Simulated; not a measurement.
# S8Ho4Cu4, PBE: a self-consistent calculation at fixed positions

Program: an electronic-structure code (development build), plane waves with its own PAW datasets. The cell is strained, with displaced atoms. It was generated, and needn't be a real material.

## Input

Lengths are in Å, energies in eV and positions fractional. Keys for the starting density, mixing and convergence are left out.

```yaml
crystal:
  lattice:
    - [13.164902, -0.039971, -0.011804]
    - [-0.011858, 3.906406, -0.002847]
    - [-0.005533, -0.004498, 6.172366]
  atoms:
    - { symbol: S, position: [0.466978, 0.236332, 0.762484] }
    - { symbol: S, position: [0.030757, 0.673096, 0.247982] }
    - { symbol: S, position: [0.931057, 0.23477, 0.742787] }
    - { symbol: S, position: [0.555339, 0.805054, 0.248713] }
    - { symbol: Ho, position: [0.141374, 0.227089, 0.514144] }
    - { symbol: Ho, position: [0.378832, 0.778836, 0.98576] }
    - { symbol: Ho, position: [0.650701, 0.230676, 0.990781] }
    - { symbol: Ho, position: [0.861726, 0.760053, 0.504907] }
    - { symbol: Cu, position: [0.472426, 0.245228, 0.349446] }
    - { symbol: Cu, position: [0.050411, 0.756402, 0.880419] }
    - { symbol: Cu, position: [0.946146, 0.299464, 0.147883] }
    - { symbol: Cu, position: [0.553294, 0.757514, 0.606496] }
    - { symbol: S, position: [0.300344, 0.30666, 0.240402] }
    - { symbol: S, position: [0.204369, 0.780624, 0.744432] }
    - { symbol: S, position: [0.785611, 0.284773, 0.266094] }
    - { symbol: S, position: [0.695028, 0.754389, 0.813312] }
kpoints:
  mp_grid: { grid: [2, 5, 3], shift: [0.0, 0.5, 0.0] }
magnetization:
  spin_polarized: false
scf:
  occupations: { method: fermi_dirac }
  lower_state_search: "off"
hamiltonian:
  pseudopotentials: { kind: paw }
  xc: pbe
basis:
  ecutwfc: 420
```

## Result

- Free energy: -79001.8208 eV per cell, -4937.6138 eV per atom (its zero depends on the PAW datasets)
- Energy extrapolated to zero smearing: -79000.5139 eV per cell
- Valence electrons: 208
- k-points at the start of the run: 16
- Spin: not polarised

Electrons near each atom are the smooth valence density's integral over a sphere (radii in Å: S 1.32, Ho 1.40, Cu 1.40). The spheres may overlap, only waves up to 11 Å⁻¹ are summed, and the values aren't ionic charges.

| Atom | Electrons |
|---|---|
| S 1 | 5.48 |
| S 2 | 5.77 |
| S 3 | 5.41 |
| S 4 | 5.60 |
| Ho 5 | 19.01 |
| Ho 6 | 19.02 |
| Ho 7 | 19.43 |
| Ho 8 | 19.06 |
| Cu 9 | 18.71 |
| Cu 10 | 18.58 |
| Cu 11 | 19.05 |
| Cu 12 | 18.74 |
| S 13 | 5.38 |
| S 14 | 5.56 |
| S 15 | 5.55 |
| S 16 | 5.74 |

Long-wave Fourier components of the smooth valence density, as the integral over the cell of the density times exp(-iG·r), in electrons:

| h k l | d, Å | Re | Im |
|---|---|---|---|
| 1 0 0 | 13.165 | -2.33 | 7.65 |
| 2 0 0 | 6.582 | 46.4 | -3.35 |
| 0 0 1 | 6.172 | 1.15 | -0.95 |
| 1 0 -1 | 5.593 | -6.68 | -1.05 |
| 1 0 1 | 5.585 | 0.61 | 1.40 |
| 2 0 -1 | 4.506 | -27.4 | 9.63 |
| 2 0 1 | 4.498 | 25.6 | -3.05 |
| 3 0 0 | 4.388 | -6.79 | 2.24 |
| 0 1 0 | 3.906 | 3.92 | 0.33 |
| 1 -1 0 | 3.751 | -10.5 | -2.38 |
| 1 1 0 | 3.739 | -6.91 | -2.27 |
| 3 0 -1 | 3.579 | 73.4 | -17.5 |
| 3 0 1 | 3.574 | 82.2 | -13.6 |
| 2 -1 0 | 3.368 | 7.99 | -9.41 |

This state isn't known to be the ground state. Spin polarisation was switched off, and a magnetic state may lie much lower.
